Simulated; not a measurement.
# N2Yb2, PBE: a self-consistent calculation at fixed positions

Program: an electronic-structure code (development build), plane waves with its own PAW datasets. The cell is a known structure type with other elements put in, at an estimated volume. It was generated, and needn't be a real material.

## Input

Lengths are in Å, energies in eV and positions fractional. Keys for the starting density, mixing and convergence are left out.

```yaml
crystal:
  lattice:
    - [0.0, 2.357177, 2.357177]
    - [2.357177, 0.0, 2.357177]
    - [4.714354, 4.714354, 0.0]
  atoms:
    - { symbol: "N", position: [0.0, 0.0, 0.0] }
    - { symbol: Yb, position: [0.5, 0.5, 0.25], spin: 0.6, spin_axis: [-0.61873, -0.23548, 0.74948] }
    - { symbol: "N", position: [0.0, 0.0, 0.5] }
    - { symbol: Yb, position: [0.5, 0.5, 0.75], spin: 0.6, spin_axis: [-0.12863, -0.4111, -0.90247] }
kpoints:
  mp_grid: { grid: [7, 7, 4], shift: [0.0, 0.0, 0.5] }
magnetization:
  noncollinear: true
  spin_orbit: false
scf:
  occupations: { method: fermi_dirac }
hamiltonian:
  pseudopotentials: { kind: paw }
  xc: pbe
basis:
  ecutwfc: 420
```

## Result

The moments were held by a constraint that the input above leaves out: spin_locking {"lock_directions": true}.

- Free energy: -28362.7705 eV per cell, -7090.6926 eV per atom (its zero depends on the PAW datasets)
- Energy extrapolated to zero smearing: -28362.6456 eV per cell
- Valence electrons: 58
- k-points at the start of the run: 56
- Spin: spinor wavefunctions, with every site's spin moment under 0.01 μB

Electrons near each atom are the smooth valence density's integral over a sphere (radii in Å: N 1.02, Yb 1.40). The spheres may overlap, only waves up to 11 Å⁻¹ are summed, and the values aren't ionic charges.

| Atom | Electrons |
|---|---|
| N 1 | 4.87 |
| Yb 2 | 22.33 |
| N 3 | 4.87 |
| Yb 4 | 22.33 |

Long-wave Fourier components of the smooth valence density, as its integral over the cell times exp(-iG·r), in electrons:

| h k l | d, Å | Re | Im |
|---|---|---|---|
| 0 0 2 | 2.722 | -24.4 | 0.00 |
| 0 1 0 | 2.722 | -24.4 | 0.00 |
| 1 0 0 | 2.722 | -24.4 | 0.00 |
| 1 1 2 | 2.722 | -24.4 | 0.00 |
| 0 1 2 | 2.357 | 33.0 | 0.00 |
| 1 0 2 | 2.357 | 33.0 | 0.00 |
| 1 1 0 | 2.357 | 33.0 | 0.00 |
| 0 1 -2 | 1.667 | 21.4 | 0.00 |
| 1 0 -2 | 1.667 | 21.4 | 0.00 |
| 1 1 4 | 1.667 | 21.4 | 0.00 |
| 1 2 2 | 1.667 | 21.4 | 0.00 |
| 1 -1 0 | 1.667 | 21.4 | 0.00 |
| 2 1 2 | 1.667 | 21.4 | 0.00 |
| 0 1 4 | 1.421 | -12.6 | 0.00 |
